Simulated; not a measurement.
# Ru3Zr3Si3, LDA: a self-consistent calculation at fixed positions

Program: an electronic-structure code (development build), plane waves with its own PAW datasets. The cell is a slab in vacuum. It was generated, and needn't be a real material.

## Input

Lengths are in Å, energies in eV and positions fractional. Keys for the starting density, mixing and convergence are left out.

```yaml
crystal:
  lattice:
    - [6.479384, 0.0, 0.0]
    - [-0.011464, 3.511075, 0.0]
    - [0.0, 0.0, 19.048252]
  atoms:
    - { symbol: Ru, position: [0.932586, 0.990061, 0.117842], spin: 2.0 }
    - { symbol: Ru, position: [0.411554, 0.002216, 0.27906], spin: 2.0 }
    - { symbol: Ru, position: [0.303507, 0.012508, 0.039323], spin: 2.0 }
    - { symbol: Zr, position: [0.745497, 0.497907, 0.225381], spin: 0.0 }
    - { symbol: Zr, position: [0.250088, 0.494197, 0.175135], spin: 0.0 }
    - { symbol: Zr, position: [0.640121, 0.511188, 0.037425], spin: 0.0 }
    - { symbol: Si, position: [0.055942, 0.499447, 0.038489], spin: 0.0 }
    - { symbol: Si, position: [0.549837, 0.991075, 0.144138], spin: 0.0 }
    - { symbol: Si, position: [0.045378, 0.007487, 0.25048], spin: 0.0 }
kpoints:
  mp_grid: { grid: [3, 5, 1], shift: [0.0, 0.5, 0.0] }
magnetization:
  spin_polarized: true
scf:
  occupations: { method: gaussian, width: 0.0124 }
hamiltonian:
  pseudopotentials: { kind: paw }
  xc: lda
basis:
  ecutwfc: 420
```

## Result

- Free energy: -31332.5122 eV per cell, -3481.3902 eV per atom (its zero depends on the PAW datasets)
- Energy extrapolated to zero smearing: -31332.5118 eV per cell
- Valence electrons: 96
- k-points at the start of the run: 8
- Spin: collinear
- Total spin moment of the cell: about 0.4 μB

Electrons near each atom are the smooth valence density's integral over a sphere (radii in Å: Ru 1.40, Zr 1.40, Si 1.40). The spheres may overlap, only waves up to 11 Å⁻¹ are summed, and the values aren't ionic charges. The spin moments are the program's own, from other spheres that don't overlap.

| Atom | Electrons | Spin moment, μB |
|---|---|---|
| Ru 1 | 15.36 | 0.06 |
| Ru 2 | 15.01 | 0.04 |
| Ru 3 | 15.26 | 0.05 |
| Zr 4 | 10.16 | 0.01 |
| Zr 5 | 10.26 | 0.00 |
| Zr 6 | 10.04 | 0.03 |
| Si 7 | 3.76 | 0.02 |
| Si 8 | 3.81 | 0.00 |
| Si 9 | 3.61 | 0.00 |

Long-wave Fourier components of the smooth valence density, as its integral over the cell times exp(-iG·r), in electrons:

| h k l | d, Å | Re | Im |
|---|---|---|---|
| 0 0 1 | 19.048 | 48.8 | -62.7 |
| 0 0 2 | 9.524 | -7.95 | -39.3 |
| 1 0 0 | 6.479 | -7.50 | -8.49 |
| 0 0 3 | 6.349 | 1.80 | -4.95 |
| 1 0 1 | 6.134 | -2.35 | 1.25 |
| 1 0 -1 | 6.134 | 6.15 | -8.00 |
| 1 0 2 | 5.357 | 4.20 | -11.4 |
| 1 0 -2 | 5.357 | 2.07 | 8.64 |
| 0 0 4 | 4.762 | 15.3 | -16.3 |
| 1 0 3 | 4.535 | -15.5 | -17.8 |
| 1 0 -3 | 4.535 | -16.3 | 3.35 |
| 1 0 4 | 3.837 | -24.2 | 4.43 |
| 1 0 -4 | 3.837 | -13.1 | -14.3 |
| 0 0 5 | 3.810 | -1.44 | -21.0 |

This state isn't known to be the ground state.
